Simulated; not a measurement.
# Sb2Ti2Cu, a composed functional: a self-consistent calculation at fixed positions

Program: an electronic-structure code (development build), plane waves with its own PAW datasets. The cell is a crystal's, with a point defect. It was generated, and needn't be a real material.

## Input

Lengths are in Å, energies in eV and positions fractional. Keys for the starting density, mixing and convergence are left out.

```yaml
crystal:
  lattice:
    - [3.843058, 0.041052, -0.016712]
    - [0.041052, 3.748303, -0.023068]
    - [-0.036819, -0.050822, 8.37736]
  atoms:
    - { symbol: Sb, position: [0.004985, 0.486399, 0.40341] }
    - { symbol: Sb, position: [0.475541, 0.982665, 0.629849] }
    - { symbol: Ti, position: [0.002839, 0.455734, 0.731773] }
    - { symbol: Ti, position: [0.500746, 0.988037, 0.292511] }
    - { symbol: Cu, position: [0.989426, 0.034467, 0.992853] }
kpoints:
  mp_grid: { grid: [3, 3, 1], shift: [0, 0, 0] }
magnetization:
  spin_polarized: false
scf:
  occupations: { method: methfessel_paxton, width: 0.0137 }
hamiltonian:
  pseudopotentials: { kind: paw }
  xc: { exchange: pbe, correlation: pbe, exx: { coeff: 0.121 } }
basis:
  ecutwfc: 420
```

## Result

The hybrid ran on the mesh above. Its free energy and density were then corrected to a 5×5×2 mesh, by adding the change that a PBE run showed between the two meshes.

- Free energy: -24594.4867 eV per cell, -4918.8973 eV per atom (its zero depends on the PAW datasets)
- Valence electrons: 73
- k-points at the start of the run: 5
- Spin: not polarised

Electrons near each atom are the smooth valence density's integral over a sphere (radii in Å: Sb 1.40, Ti 1.40, Cu 1.40). The spheres may overlap, only waves up to 11 Å⁻¹ are summed, and the values aren't ionic charges.

| Atom | Electrons |
|---|---|
| Sb 1 | 13.28 |
| Sb 2 | 13.28 |
| Ti 3 | 10.77 |
| Ti 4 | 10.67 |
| Cu 5 | 18.13 |

Long-wave Fourier components of the smooth valence density, as its integral over the cell times exp(-iG·r), in electrons:

| h k l | d, Å | Re | Im |
|---|---|---|---|
| 0 0 1 | 8.377 | -6.77 | 3.34 |
| 0 0 2 | 4.188 | 3.17 | 3.36 |
| 1 0 0 | 3.842 | 16.2 | -1.02 |
| 0 1 0 | 3.747 | 15.8 | -4.88 |
| 1 0 -1 | 3.504 | 14.2 | -1.21 |
| 1 0 1 | 3.481 | 16.3 | 5.88 |
| 0 1 -1 | 3.436 | 13.5 | -1.50 |
| 0 1 1 | 3.405 | 16.8 | -5.00 |
| 1 0 -2 | 2.844 | 17.9 | -11.3 |
| 1 0 2 | 2.819 | 15.4 | 13.2 |
| 0 1 -2 | 2.810 | 9.69 | 7.80 |
| 0 0 3 | 2.792 | 30.1 | -2.59 |
| 0 1 2 | 2.776 | 11.9 | -11.5 |
| 1 1 0 | 2.712 | -15.2 | -6.81 |

This state isn't known to be the ground state.
